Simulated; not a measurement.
# Ag4Bi2S4, a composed functional: a self-consistent calculation at fixed positions

Program: an electronic-structure code (development build), plane waves with its own PAW datasets. The cell is a known structure type with other elements put in, then strained and with its atoms displaced. It was generated, and needn't be a real material.

## Input

Lengths are in Å, energies in eV and positions fractional. Keys for the starting density, mixing and convergence are left out.

```yaml
crystal:
  lattice:
    - [4.09769, 0.099186, 0.025137]
    - [0.19656, 8.289271, 0.13169]
    - [-1.926147, 0.0559, 6.361016]
  atoms:
    - { symbol: Ag, position: [0.626663, 0.143654, 0.415012] }
    - { symbol: Ag, position: [0.360438, 0.645025, 0.0943] }
    - { symbol: Ag, position: [0.358647, 0.843427, 0.592433] }
    - { symbol: Ag, position: [0.639177, 0.348066, 0.917456] }
    - { symbol: Bi, position: [0.993861, 0.993021, 0.995193] }
    - { symbol: Bi, position: [0.03547, 0.508526, 0.490326] }
    - { symbol: S, position: [0.222179, 0.369012, 0.234166] }
    - { symbol: S, position: [0.801917, 0.874401, 0.26018] }
    - { symbol: S, position: [0.757423, 0.629415, 0.749216] }
    - { symbol: S, position: [0.18274, 0.131218, 0.728826] }
kpoints:
  mp_grid: { grid: [5, 2, 3], shift: [0.5, 0.5, 0.5] }
magnetization:
  spin_polarized: false
scf:
  occupations: { method: gaussian, width: 0.0149 }
  lower_state_search: "off"
hamiltonian:
  pseudopotentials: { kind: paw }
  xc:
    exchange: { pbe: { weight: 1.0, kappa: 0.512, mu: 0.1828 } }
    correlation: lda
basis:
  ecutwfc: 420
```

## Result

- Free energy: -58905.8993 eV per cell, -5890.5899 eV per atom (its zero depends on the PAW datasets)
- Energy extrapolated to zero smearing: -58905.8992 eV per cell
- Valence electrons: 130
- k-points at the start of the run: 15
- Spin: not polarised

Electrons near each atom are the smooth valence density's integral over a sphere (radii in Å: Ag 1.40, Bi 1.40, S 1.32). The spheres may overlap, only waves up to 11 Å⁻¹ are summed, and the values aren't ionic charges.

| Atom | Electrons |
|---|---|
| Ag 1 | 18.01 |
| Ag 2 | 17.95 |
| Ag 3 | 18.05 |
| Ag 4 | 17.94 |
| Bi 5 | 12.95 |
| Bi 6 | 12.87 |
| S 7 | 5.46 |
| S 8 | 5.42 |
| S 9 | 5.40 |
| S 10 | 5.38 |

Long-wave Fourier components of the smooth valence density, as its integral over the cell times exp(-iG·r), in electrons:

| h k l | d, Å | Re | Im |
|---|---|---|---|
| 0 1 0 | 8.279 | -0.20 | 1.54 |
| 0 0 1 | 6.370 | -0.44 | -0.76 |
| 0 1 1 | 5.128 | -10.7 | 0.16 |
| 0 1 -1 | 4.973 | -10.2 | -2.97 |
| 0 2 0 | 4.139 | 1.47 | -1.37 |
| 1 0 0 | 3.925 | -15.4 | -2.55 |
| 1 0 -1 | 3.870 | 1.62 | 3.02 |
| 1 1 0 | 3.624 | 26.3 | 4.04 |
| 1 1 -1 | 3.554 | 13.0 | -3.31 |
| 0 2 1 | 3.522 | -14.4 | 1.41 |
| 1 -1 0 | 3.473 | -23.6 | 2.11 |
| 1 -1 -1 | 3.459 | 15.1 | -2.14 |
| 0 2 -1 | 3.422 | 15.3 | 5.53 |
| 0 0 2 | 3.185 | 28.4 | -0.89 |

This state isn't known to be the ground state.
